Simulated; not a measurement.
# Pb2Ti2O6, r2SCAN +U: a self-consistent calculation at fixed positions

Program: an electronic-structure code (development build), plane waves with its own PAW datasets. The cell matches entry 2107532 of the Crystallography Open Database, at 0.979 times its volume per atom.

## Input

Lengths are in Å, energies in eV and positions fractional. Keys for the starting density, mixing and convergence are left out.

```yaml
crystal:
  lattice:
    - [3.9397404, 3.9397404, 0.0]
    - [0.0, 3.9397404, 3.9397404]
    - [3.9397404, 0.0, 3.9397404]
  atoms:
    - { symbol: Pb, position: [0.0, 0.0, 0.0] }
    - { symbol: Pb, position: [0.5, 0.5, 0.5] }
    - { symbol: Ti, position: [0.25, 0.25, 0.25] }
    - { symbol: Ti, position: [0.75, 0.75, 0.75] }
    - { symbol: O, position: [0.0, 0.5, 0.0] }
    - { symbol: O, position: [0.5, 0.0, 0.5] }
    - { symbol: O, position: [0.0, 0.0, 0.5] }
    - { symbol: O, position: [0.5, 0.5, 0.0] }
    - { symbol: O, position: [0.0, 0.5, 0.5] }
    - { symbol: O, position: [0.5, 0.0, 0.0] }
kpoints:
  mp_grid: { grid: [4, 4, 4], shift: [0.0, 0.0, 0.0] }
magnetization:
  spin_polarized: false
scf:
  occupations: { method: tetrahedron }
hamiltonian:
  pseudopotentials: { kind: paw }
  xc: r2scan
  hubbard: { projectors: atomic, sites: [{ species: Ti, l: d, u_eff: 1.61 }] }
basis:
  ecutwfc: 500
```

## Result

- Free energy: -32267.8769 eV per cell, -3226.7877 eV per atom (its zero depends on the PAW datasets)
- Valence electrons: 88
- k-points at the start of the run: 8
- Spin: not polarised

Electrons near each atom are the smooth valence density's integral over a sphere (radii in Å: Pb 1.40, Ti 1.40, O 0.95). The spheres may overlap, only waves up to 11 Å⁻¹ are summed, and the values aren't ionic charges.

| Atom | Electrons |
|---|---|
| Pb 1 | 11.77 |
| Pb 2 | 11.77 |
| Ti 3 | 11.82 |
| Ti 4 | 11.82 |
| O 5 | 5.74 |
| O 6 | 5.74 |
| O 7 | 5.74 |
| O 8 | 5.74 |
| O 9 | 5.74 |
| O 10 | 5.74 |

Eigenvalues of the Hubbard occupation matrices (for one spin):

- Ti 3 3d: 0.30 0.30 0.30 0.48 0.48
- Ti 4 3d: 0.30 0.30 0.30 0.48 0.48

Long-wave Fourier components of the smooth valence density, as its integral over the cell times exp(-iG·r), in electrons:

| h k l | d, Å | Re | Im |
|---|---|---|---|
| 0 1 1 | 3.940 | -8.67 | 0.00 |
| 1 0 1 | 3.940 | -8.67 | 0.00 |
| 1 1 0 | 3.940 | -8.67 | 0.00 |
| 1 2 1 | 2.786 | 18.5 | 0.00 |
| 2 1 1 | 2.786 | 18.5 | 0.00 |
| 0 1 -1 | 2.786 | 18.5 | 0.00 |
| 1 0 -1 | 2.786 | 18.5 | 0.00 |
| 1 1 2 | 2.786 | 18.5 | 0.00 |
| 1 -1 0 | 2.786 | 18.5 | 0.00 |
| 0 0 2 | 2.275 | 21.1 | 0.00 |
| 0 2 0 | 2.275 | 21.1 | 0.00 |
| 2 0 0 | 2.275 | 21.1 | 0.00 |
| 2 2 2 | 2.275 | 21.1 | 0.00 |
| 0 2 2 | 1.970 | 35.6 | 0.00 |

This state isn't known to be the ground state.
